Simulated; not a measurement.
# LuRu3C2, a composed functional: a self-consistent calculation at fixed positions

Program: an electronic-structure code (development build), plane waves with its own PAW datasets. The cell is disordered. It was generated, and needn't be a real material.

## Input

Lengths are in Å, energies in eV and positions fractional. Keys for the starting density, mixing and convergence are left out.

```yaml
crystal:
  lattice:
    - [4.350209, -0.22543, 0.250482]
    - [0.521164, 4.275567, 0.150643]
    - [-0.092942, 0.533728, 4.466926]
  atoms:
    - { symbol: Lu, position: [0.064326, 0.455296, 0.736235] }
    - { symbol: Ru, position: [0.592338, 0.926383, 0.735957] }
    - { symbol: Ru, position: [0.690937, 0.575134, 0.235024] }
    - { symbol: Ru, position: [0.36237, 0.089891, 0.219507] }
    - { symbol: C, position: [0.005241, 0.910977, 0.98193] }
    - { symbol: C, position: [0.905354, 0.124063, 0.39881] }
kpoints:
  mp_grid: { grid: [4, 4, 4], shift: [0.0, 0.0, 0.0] }
magnetization:
  spin_polarized: false
scf:
  occupations: { method: fermi_dirac, width: 0.1143 }
  lower_state_search: "off"
hamiltonian:
  pseudopotentials: { kind: paw }
  xc: { exchange: r2scan, correlation: pbe }
total_charge: 2
basis:
  ecutwfc: 500
```

## Result

- Free energy: -32946.1212 eV per cell, -5491.0202 eV per atom (its zero depends on the PAW datasets)
- Energy extrapolated to zero smearing: -32946.0151 eV per cell
- Valence electrons: 79
- k-points at the start of the run: 36
- Spin: not polarised

Electrons near each atom are the smooth valence density's integral over a sphere (radii in Å: Lu 1.40, Ru 1.40, C 1.06). The spheres may overlap, only waves up to 11 Å⁻¹ are summed, and the values aren't ionic charges.

| Atom | Electrons |
|---|---|
| Lu 1 | 22.84 |
| Ru 2 | 15.14 |
| Ru 3 | 15.05 |
| Ru 4 | 15.13 |
| C 5 | 3.52 |
| C 6 | 3.54 |

Long-wave Fourier components of the smooth valence density, as its integral over the cell times exp(-iG·r), in electrons:

| h k l | d, Å | Re | Im |
|---|---|---|---|
| 0 0 1 | 4.448 | 1.28 | 6.79 |
| 1 0 0 | 4.351 | 1.52 | 2.51 |
| 0 1 0 | 4.251 | -4.41 | -1.65 |
| 0 1 1 | 3.330 | 0.57 | -6.05 |
| 1 1 0 | 3.149 | -33.7 | -8.87 |
| 1 0 1 | 3.142 | 2.44 | 15.3 |
| 1 0 -1 | 3.080 | -5.38 | -18.3 |
| 1 -1 0 | 2.943 | -9.87 | 4.15 |
| 0 1 -1 | 2.868 | 3.00 | 9.76 |
| 1 1 1 | 2.735 | -14.0 | -16.8 |
| 1 -1 -1 | 2.562 | 31.9 | 14.8 |
| 1 1 -1 | 2.432 | 13.5 | 15.0 |
| 1 -1 1 | 2.360 | -23.8 | -24.6 |
| 0 0 2 | 2.224 | -31.3 | -5.63 |

This state isn't known to be the ground state.
